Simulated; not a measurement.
# Si4Ca2Cu4, r2SCAN: a self-consistent calculation at fixed positions

Program: an electronic-structure code (development build), plane waves with its own PAW datasets. The cell is a slab in vacuum. It was generated, and needn't be a real material.

## Input

Lengths are in Å, energies in eV and positions fractional. Keys for the starting density, mixing and convergence are left out.

```yaml
crystal:
  lattice:
    - [5.936881, 0.0, 0.0]
    - [1.408234, 3.761771, 0.0]
    - [0.0, 0.0, 14.742122]
  atoms:
    - { symbol: Si, position: [0.477421, 0.238, 0.226013] }
    - { symbol: Si, position: [0.810015, 0.057648, 0.481385] }
    - { symbol: Si, position: [0.821744, 0.583669, 0.026572] }
    - { symbol: Si, position: [0.085709, 0.425785, 0.294607] }
    - { symbol: Ca, position: [0.138691, 0.901689, 0.128465] }
    - { symbol: Ca, position: [0.459398, 0.725331, 0.377854] }
    - { symbol: Cu, position: [0.697732, 0.646856, 0.183578] }
    - { symbol: Cu, position: [0.035885, 0.437045, 0.438887] }
    - { symbol: Cu, position: [0.572519, 0.193207, 0.059507] }
    - { symbol: Cu, position: [0.865089, 0.044667, 0.317303] }
kpoints:
  mp_grid: { grid: [3, 5, 1], shift: [0.0, 0.0, 0.0] }
magnetization:
  spin_polarized: false
scf:
  occupations: { method: fermi_dirac }
  lower_state_search: "off"
hamiltonian:
  pseudopotentials: { kind: paw }
  xc: r2scan
basis:
  ecutwfc: 500
```

## Result

- Free energy: -32723.0635 eV per cell, -3272.3063 eV per atom (its zero depends on the PAW datasets)
- Energy extrapolated to zero smearing: -32722.9615 eV per cell
- Valence electrons: 112
- k-points at the start of the run: 8
- Spin: not polarised

Electrons near each atom are the smooth valence density's integral over a sphere (radii in Å: Si 1.40, Ca 1.40, Cu 1.40). The spheres may overlap, only waves up to 11 Å⁻¹ are summed, and the values aren't ionic charges.

| Atom | Electrons |
|---|---|
| Si 1 | 3.50 |
| Si 2 | 3.04 |
| Si 3 | 3.06 |
| Si 4 | 3.65 |
| Ca 5 | 8.42 |
| Ca 6 | 8.44 |
| Cu 7 | 18.63 |
| Cu 8 | 18.65 |
| Cu 9 | 18.39 |
| Cu 10 | 18.71 |

Long-wave Fourier components of the smooth valence density, as its integral over the cell times exp(-iG·r), in electrons:

| h k l | d, Å | Re | Im |
|---|---|---|---|
| 0 0 1 | 14.742 | -0.80 | -70.2 |
| 0 0 2 | 7.371 | 2.29 | 0.87 |
| 1 0 0 | 5.560 | 6.54 | 28.4 |
| 1 0 1 | 5.202 | -7.49 | 5.26 |
| 1 0 -1 | 5.202 | -50.2 | 13.7 |
| 0 0 3 | 4.914 | 0.56 | -29.2 |
| 1 0 2 | 4.439 | 5.72 | 12.8 |
| 1 0 -2 | 4.439 | -8.04 | -34.2 |
| 1 1 0 | 3.793 | -3.09 | 3.04 |
| 0 1 0 | 3.762 | -0.45 | -4.78 |
| 0 0 4 | 3.686 | -10.0 | 0.24 |
| 1 0 3 | 3.682 | -10.4 | 4.48 |
| 1 0 -3 | 3.682 | 4.36 | 2.54 |
| 1 1 1 | 3.674 | 4.19 | 6.51 |

This state isn't known to be the ground state.
